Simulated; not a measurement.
# OSnBa3, PBE with spin-orbit coupling: a self-consistent calculation at fixed positions

Program: an electronic-structure code (development build), plane waves with its own PAW datasets. The cell matches entry 1525465 of the Crystallography Open Database, at 0.973 times its volume per atom.

## Input

Lengths are in Å, energies in eV and positions fractional. Keys for the starting density, mixing and convergence are left out.

```yaml
crystal:
  lattice:
    - [5.3988139, 0.0, 0.0]
    - [0.0, 5.3988139, 0.0]
    - [0.0, 0.0, 5.3988139]
  atoms:
    - { symbol: O, position: [0.5, 0.5, 0.5] }
    - { symbol: Sn, position: [0.0, 0.0, 0.0] }
    - { symbol: Ba, position: [0.0, 0.5, 0.5] }
    - { symbol: Ba, position: [0.5, 0.0, 0.5] }
    - { symbol: Ba, position: [0.5, 0.5, 0.0] }
kpoints:
  mp_grid: { grid: [4, 4, 4], shift: [0.0, 0.0, 0.0] }
magnetization:
  noncollinear: true
  spin_orbit: true
scf:
  occupations: { method: fermi_dirac, width: 0.0176 }
hamiltonian:
  pseudopotentials: { kind: paw_fr }
  xc: pbe
basis:
  ecutwfc: 420
```

## Result

- Free energy: -24461.3145 eV per cell, -4892.2629 eV per atom (its zero depends on the PAW datasets)
- Energy extrapolated to zero smearing: -24461.3140 eV per cell
- Valence electrons: 50
- k-points at the start of the run: 10
- Spin: spinor wavefunctions, with every site's spin moment under 0.01 μB

Electrons near each atom are the smooth valence density's integral over a sphere (radii in Å: O 0.95, Sn 1.40, Ba 1.40). The spheres may overlap, only waves up to 11 Å⁻¹ are summed, and the values aren't ionic charges.

| Atom | Electrons |
|---|---|
| O 1 | 5.62 |
| Sn 2 | 12.24 |
| Ba 3 | 7.41 |
| Ba 4 | 7.41 |
| Ba 5 | 7.41 |

Long-wave Fourier components of the smooth valence density, as its integral over the cell times exp(-iG·r), in electrons:

| h k l | d, Å | Re | Im |
|---|---|---|---|
| 0 0 1 | 5.399 | -0.66 | 0.00 |
| 0 1 0 | 5.399 | -0.66 | 0.00 |
| 1 0 0 | 5.399 | -0.66 | 0.00 |
| 0 1 1 | 3.817 | 10.1 | 0.00 |
| 0 1 -1 | 3.817 | 10.1 | 0.00 |
| 1 0 1 | 3.817 | 10.1 | 0.00 |
| 1 0 -1 | 3.817 | 10.1 | 0.00 |
| 1 1 0 | 3.817 | 10.1 | 0.00 |
| 1 -1 0 | 3.817 | 10.1 | 0.00 |
| 1 1 1 | 3.117 | 14.6 | 0.00 |
| 1 1 -1 | 3.117 | 14.6 | 0.00 |
| 1 -1 1 | 3.117 | 14.6 | 0.00 |
| 1 -1 -1 | 3.117 | 14.6 | 0.00 |
| 0 0 2 | 2.699 | 19.9 | 0.00 |

This state isn't known to be the ground state.
